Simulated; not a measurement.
# Cu2Nb, PBE: a self-consistent calculation at fixed positions

Program: an electronic-structure code (development build), plane waves with its own PAW datasets. The cell is a known structure type with other elements put in, then strained and with its atoms displaced. It was generated, and needn't be a real material.

## Input

Lengths are in Å, energies in eV and positions fractional. Keys for the starting density, mixing and convergence are left out.

```yaml
crystal:
  lattice:
    - [4.211217, -0.033593, 0.031487]
    - [-2.134701, 3.818182, -0.070848]
    - [0.018565, -0.037518, 2.598689]
  atoms:
    - { symbol: Cu, position: [0.388478, 0.683168, 0.487841] }
    - { symbol: Cu, position: [0.719251, 0.39394, 0.56715] }
    - { symbol: Nb, position: [0.979743, 0.975143, 0.023555] }
kpoints:
  mp_grid: { grid: [5, 5, 7], shift: [0.5, 0.5, 0.0] }
magnetization:
  spin_polarized: false
scf:
  occupations: { method: fermi_dirac, width: 0.0969 }
  lower_state_search: "off"
hamiltonian:
  pseudopotentials: { kind: paw }
  xc: pbe
basis:
  ecutwfc: 420
```

## Result

- Free energy: -17802.1134 eV per cell, -5934.0378 eV per atom (its zero depends on the PAW datasets)
- Energy extrapolated to zero smearing: -17802.0991 eV per cell
- Valence electrons: 51
- k-points at the start of the run: 88
- Spin: not polarised

Electrons near each atom are the smooth valence density's integral over a sphere (radii in Å: Cu 1.40, Nb 1.40). The spheres may overlap, only waves up to 11 Å⁻¹ are summed, and the values aren't ionic charges.

| Atom | Electrons |
|---|---|
| Cu 1 | 18.96 |
| Cu 2 | 18.93 |
| Nb 3 | 11.57 |

Long-wave Fourier components of the smooth valence density, as its integral over the cell times exp(-iG·r), in electrons:

| h k l | d, Å | Re | Im |
|---|---|---|---|
| 0 1 0 | 3.800 | -10.7 | 6.07 |
| 1 -1 0 | 3.707 | -3.25 | 0.88 |
| 1 0 0 | 3.659 | -6.89 | 6.40 |
| 0 0 1 | 2.598 | -20.3 | 3.69 |
| 1 -2 0 | 2.186 | 27.3 | 2.57 |
| 0 1 -1 | 2.174 | 13.7 | 0.59 |
| 1 1 0 | 2.156 | 24.0 | -11.8 |
| 1 -1 1 | 2.155 | 17.6 | -4.46 |
| 1 0 -1 | 2.120 | 20.3 | -1.67 |
| 1 0 1 | 2.117 | 9.77 | -3.32 |
| 0 1 1 | 2.116 | 21.1 | -7.52 |
| 2 -1 0 | 2.105 | 25.2 | -9.38 |
| 1 -1 -1 | 2.101 | 6.91 | 0.70 |
| 0 2 0 | 1.900 | -1.37 | 3.52 |

This state isn't known to be the ground state.
